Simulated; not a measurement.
# Rb2Pr2O4, a composed functional: a self-consistent calculation at fixed positions

Program: an electronic-structure code (development build), plane waves with its own PAW datasets. The cell is a crystal's, with a point defect. It was generated, and needn't be a real material.

## Input

Lengths are in Å, energies in eV and positions fractional. Keys for the starting density, mixing and convergence are left out.

```yaml
crystal:
  lattice:
    - [5.343588, 3.016552, 0.231075]
    - [-1.743858, 2.951881, -0.031095]
    - [0.227436, -1.904017, 6.782371]
  atoms:
    - { symbol: Rb, position: [0.995818, 0.038199, 0.009717] }
    - { symbol: Pr, position: [0.500604, 0.536717, 0.999167] }
    - { symbol: Rb, position: [0.25336, 0.743011, 0.509833] }
    - { symbol: Pr, position: [0.754691, 0.277538, 0.507381] }
    - { symbol: O, position: [0.119981, 0.32237, 0.668016] }
    - { symbol: O, position: [0.601831, 0.841069, 0.671557] }
    - { symbol: O, position: [0.389191, 0.200264, 0.330106] }
    - { symbol: O, position: [0.886642, 0.687594, 0.336946] }
kpoints:
  mp_grid: { grid: [3, 5, 3], shift: [0.5, 0.5, 0.0] }
magnetization:
  spin_polarized: false
scf:
  occupations: { method: methfessel_paxton, width: 0.1316 }
  lower_state_search: "off"
hamiltonian:
  pseudopotentials: { kind: paw }
  xc: { exchange: { b88: 0.88, rpbe: 0.12 }, correlation: pbesol }
total_charge: 1
basis:
  ecutwfc: 420
```

## Result

- Free energy: -22801.9621 eV per cell, -2850.2453 eV per atom (its zero depends on the PAW datasets)
- Energy extrapolated to zero smearing: -22801.9561 eV per cell
- Valence electrons: 67
- k-points at the start of the run: 23
- Spin: not polarised

Electrons near each atom are the smooth valence density's integral over a sphere (radii in Å: Rb 1.40, Pr 1.40, O 0.95). The spheres may overlap, only waves up to 11 Å⁻¹ are summed, and the values aren't ionic charges.

| Atom | Electrons |
|---|---|
| Rb 1 | 7.49 |
| Pr 2 | 10.27 |
| Rb 3 | 7.94 |
| Pr 4 | 10.49 |
| O 5 | 5.52 |
| O 6 | 5.60 |
| O 7 | 5.49 |
| O 8 | 5.59 |

Long-wave Fourier components of the smooth valence density, as its integral over the cell times exp(-iG·r), in electrons:

| h k l | d, Å | Re | Im |
|---|---|---|---|
| 0 0 1 | 6.790 | -11.7 | 0.66 |
| 1 0 0 | 6.122 | -3.30 | 2.61 |
| 1 0 -1 | 4.729 | -3.10 | -1.39 |
| 1 0 1 | 4.384 | -2.16 | -2.43 |
| 0 0 2 | 3.395 | 12.5 | -1.49 |
| 0 1 -1 | 3.336 | -0.09 | 1.49 |
| 0 1 0 | 3.310 | -2.64 | -1.50 |
| 1 0 -2 | 3.070 | -0.45 | 2.10 |
| 2 0 0 | 3.061 | 3.28 | 0.72 |
| 1 -1 0 | 2.961 | 4.45 | 2.15 |
| 1 -1 1 | 2.932 | 1.42 | 0.83 |
| 1 1 -1 | 2.927 | 1.20 | -1.44 |
| 1 0 2 | 2.878 | -1.41 | 1.47 |
| 2 0 -1 | 2.874 | 2.15 | 0.05 |

This state isn't known to be the ground state.
